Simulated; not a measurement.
# Cu2CaS2Sb, PBE with spin-orbit coupling: a self-consistent calculation at fixed positions

Program: an electronic-structure code (development build), plane waves with its own PAW datasets. The cell is a crystal's, with a point defect. It was generated, and needn't be a real material.

## Input

Lengths are in Å, energies in eV and positions fractional. Keys for the starting density, mixing and convergence are left out.

```yaml
crystal:
  lattice:
    - [2.183222, 3.586429, -0.043309]
    - [-2.264842, 3.633552, -0.045827]
    - [0.00417, -0.0852, 7.395237]
  atoms:
    - { symbol: Cu, position: [0.31922, 0.352954, 0.385708], spin: 1, spin_axis: [0.00056, -0.01152, 0.99993] }
    - { symbol: Cu, position: [0.651395, 0.681702, 0.604496], spin: 1, spin_axis: [0.00056, -0.01152, 0.99993] }
    - { symbol: Ca, position: [0.975041, 0.952874, 0.004151] }
    - { symbol: S, position: [0.287518, 0.369478, 0.775633] }
    - { symbol: S, position: [0.656413, 0.673589, 0.253097] }
    - { symbol: Sb, position: [0.11357, 0.080544, 0.578769] }
kpoints:
  mp_grid: { grid: [5, 5, 3], shift: [0.0, 0.0, 0.0] }
magnetization:
  noncollinear: true
  spin_orbit: true
scf:
  occupations: { method: fermi_dirac }
hamiltonian:
  pseudopotentials: { kind: paw_fr }
  xc: pbe
basis:
  ecutwfc: 420
```

## Result

- Free energy: -23358.3728 eV per cell, -3893.0621 eV per atom (its zero depends on the PAW datasets)
- Energy extrapolated to zero smearing: -23358.3200 eV per cell
- Valence electrons: 75
- k-points at the start of the run: 75
- Spin: spinor wavefunctions, with every site's spin moment under 0.01 μB

Electrons near each atom are the smooth valence density's integral over a sphere (radii in Å: Cu 1.40, Ca 1.40, S 1.32, Sb 1.40). The spheres may overlap, only waves up to 11 Å⁻¹ are summed, and the values aren't ionic charges.

| Atom | Electrons |
|---|---|
| Cu 1 | 18.50 |
| Cu 2 | 18.92 |
| Ca 3 | 8.37 |
| S 4 | 5.52 |
| S 5 | 5.26 |
| Sb 6 | 13.84 |

Long-wave Fourier components of the smooth valence density, as its integral over the cell times exp(-iG·r), in electrons:

| h k l | d, Å | Re | Im |
|---|---|---|---|
| 0 0 1 | 7.394 | -30.3 | 5.24 |
| 0 1 0 | 3.824 | -4.83 | -0.81 |
| 1 0 0 | 3.750 | -4.37 | -7.75 |
| 0 0 2 | 3.697 | 11.5 | -7.40 |
| 1 1 0 | 3.609 | -9.51 | -6.71 |
| 0 1 -1 | 3.415 | 19.1 | -1.69 |
| 0 1 1 | 3.378 | 0.79 | 9.14 |
| 1 0 -1 | 3.360 | 19.4 | 3.44 |
| 1 0 1 | 3.328 | 3.34 | 9.67 |
| 1 1 -1 | 3.274 | -2.36 | 9.91 |
| 1 1 1 | 3.213 | 29.2 | 12.5 |
| 0 1 -2 | 2.676 | -11.9 | 9.93 |
| 1 0 -2 | 2.648 | -12.4 | 2.65 |
| 0 1 2 | 2.640 | 28.4 | -8.62 |

This state isn't known to be the ground state.
